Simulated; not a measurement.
# Ta2I4O2Pt, r2SCAN: a self-consistent calculation at fixed positions

Program: an electronic-structure code (development build), plane waves with its own PAW datasets. The cell is a crystal's, with a point defect. It was generated, and needn't be a real material.

## Input

Lengths are in Å, energies in eV and positions fractional. Keys for the starting density, mixing and convergence are left out.

```yaml
crystal:
  lattice:
    - [0.020614, 4.005264, -0.003331]
    - [7.894176, -1.961795, 0.028992]
    - [2.014701, 0.016751, -7.409542]
  atoms:
    - { symbol: Ta, position: [0.983858, 0.998167, 0.700819] }
    - { symbol: Ta, position: [0.993461, 0.000716, 0.302528] }
    - { symbol: I, position: [0.134942, 0.259345, 0.935962] }
    - { symbol: I, position: [0.870439, 0.750988, 0.077805] }
    - { symbol: I, position: [0.153282, 0.308334, 0.42105] }
    - { symbol: I, position: [0.858801, 0.692116, 0.588092] }
    - { symbol: O, position: [0.494649, 0.996717, 0.704886] }
    - { symbol: O, position: [0.504367, 0.007732, 0.306251] }
    - { symbol: Pt, position: [0.394331, 0.651402, 0.344998] }
kpoints:
  mp_grid: { grid: [5, 3, 3], shift: [0.5, 0.0, 0.0] }
magnetization:
  spin_polarized: false
scf:
  occupations: { method: fermi_dirac }
  lower_state_search: "off"
hamiltonian:
  pseudopotentials: { kind: paw }
  xc: r2scan
total_charge: 1
basis:
  ecutwfc: 500
```

## Result

- Free energy: -63686.9144 eV per cell, -7076.3238 eV per atom (its zero depends on the PAW datasets)
- Energy extrapolated to zero smearing: -63686.8338 eV per cell
- Valence electrons: 123
- k-points at the start of the run: 23
- Spin: not polarised

Electrons near each atom are the smooth valence density's integral over a sphere (radii in Å: Ta 1.40, I 1.40, O 0.95, Pt 1.40). The spheres may overlap, only waves up to 11 Å⁻¹ are summed, and the values aren't ionic charges.

| Atom | Electrons |
|---|---|
| Ta 1 | 11.10 |
| Ta 2 | 11.10 |
| I 3 | 15.02 |
| I 4 | 15.08 |
| I 5 | 15.13 |
| I 6 | 15.12 |
| O 7 | 5.70 |
| O 8 | 5.71 |
| Pt 9 | 16.92 |

Long-wave Fourier components of the smooth valence density, as its integral over the cell times exp(-iG·r), in electrons:

| h k l | d, Å | Re | Im |
|---|---|---|---|
| 0 1 0 | 7.635 | 12.8 | 13.2 |
| 0 0 1 | 7.417 | -18.7 | -13.8 |
| 0 1 1 | 6.179 | 12.3 | -0.22 |
| 0 1 -1 | 4.741 | -5.34 | -13.4 |
| 1 0 0 | 3.883 | 26.7 | -7.74 |
| 1 -1 0 | 3.865 | 35.8 | 13.9 |
| 0 2 1 | 3.821 | -15.6 | 12.3 |
| 0 2 0 | 3.817 | -19.9 | -10.9 |
| 0 1 2 | 3.738 | 5.64 | -13.1 |
| 0 0 2 | 3.708 | 1.38 | 10.9 |
| 1 0 1 | 3.540 | -2.55 | 12.1 |
| 1 -1 -1 | 3.521 | -9.87 | -6.13 |
| 1 0 -1 | 3.348 | 13.6 | -3.71 |
| 1 -1 1 | 3.341 | 15.0 | -6.77 |

This state isn't known to be the ground state.
